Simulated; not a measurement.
# CdN6, r2SCAN: a self-consistent calculation at fixed positions

Program: an electronic-structure code (development build), plane waves with its own PAW datasets. The system is an isolated atom, molecule or cluster in a periodic box.

## Input

Lengths are in Å, energies in eV and positions fractional. Keys for the starting density, mixing and convergence are left out.

```yaml
crystal:
  lattice:
    - [12.857699, 0.0, 0.0]
    - [0.0, 12.296264, 0.0]
    - [0.0, 0.0, 12.444053]
  atoms:
    - { symbol: Cd, position: [0.496939955, 0.51003505, 0.501149363] }
    - { symbol: "N", position: [0.291333657, 0.525041375, 0.4863931] }
    - { symbol: "N", position: [0.490113873, 0.407708628, 0.301017737] }
    - { symbol: "N", position: [0.531370017, 0.695364342, 0.407611543] }
    - { symbol: "N", position: [0.475578499, 0.304635658, 0.592136386] }
    - { symbol: "N", position: [0.50666128, 0.600706147, 0.698982263] }
    - { symbol: "N", position: [0.708666343, 0.472245406, 0.507894104] }
kpoints:
  mp_grid: { grid: [1, 1, 1], shift: [0.0, 0.0, 0.0] }
magnetization:
  spin_polarized: false
scf:
  occupations: { method: gaussian, width: 0.0633 }
  lower_state_search: "off"
hamiltonian:
  pseudopotentials: { kind: paw }
  xc: r2scan
basis:
  ecutwfc: 500
```

## Result

- Free energy: -10530.7259 eV per cell, -1504.3894 eV per atom (its zero depends on the PAW datasets)
- Energy extrapolated to zero smearing: -10530.6091 eV per cell
- Valence electrons: 50
- k-points at the start of the run: 1
- Spin: not polarised

Electrons near each atom are the smooth valence density's integral over a sphere (radii in Å: Cd 1.40, N 1.02). The spheres may overlap, only waves up to 11 Å⁻¹ are summed, and the values aren't ionic charges.

| Atom | Electrons |
|---|---|
| Cd 1 | 18.34 |
| N 2 | 4.03 |
| N 3 | 4.02 |
| N 4 | 4.04 |
| N 5 | 4.02 |
| N 6 | 4.03 |
| N 7 | 4.02 |

Long-wave Fourier components of the smooth valence density, as its integral over the cell times exp(-iG·r), in electrons:

| h k l | d, Å | Re | Im |
|---|---|---|---|
| 1 0 0 | 12.858 | -41.2 | -0.26 |
| 0 0 1 | 12.444 | -40.2 | -0.05 |
| 0 1 0 | 12.296 | -40.1 | 1.35 |
| 1 0 1 | 8.942 | 31.8 | 0.10 |
| 1 0 -1 | 8.942 | 32.2 | 0.32 |
| 1 1 0 | 8.887 | 31.7 | -0.95 |
| 1 -1 0 | 8.887 | 32.3 | 1.74 |
| 0 1 1 | 8.747 | 33.0 | -0.98 |
| 0 1 -1 | 8.747 | 33.2 | -1.33 |
| 1 1 1 | 7.232 | -24.7 | 0.93 |
| 1 1 -1 | 7.232 | -26.6 | 0.74 |
| 1 -1 1 | 7.232 | -24.9 | -1.65 |
| 1 -1 -1 | 7.232 | -25.7 | -1.33 |
| 2 0 0 | 6.429 | 27.4 | 0.48 |

This state isn't known to be the ground state.
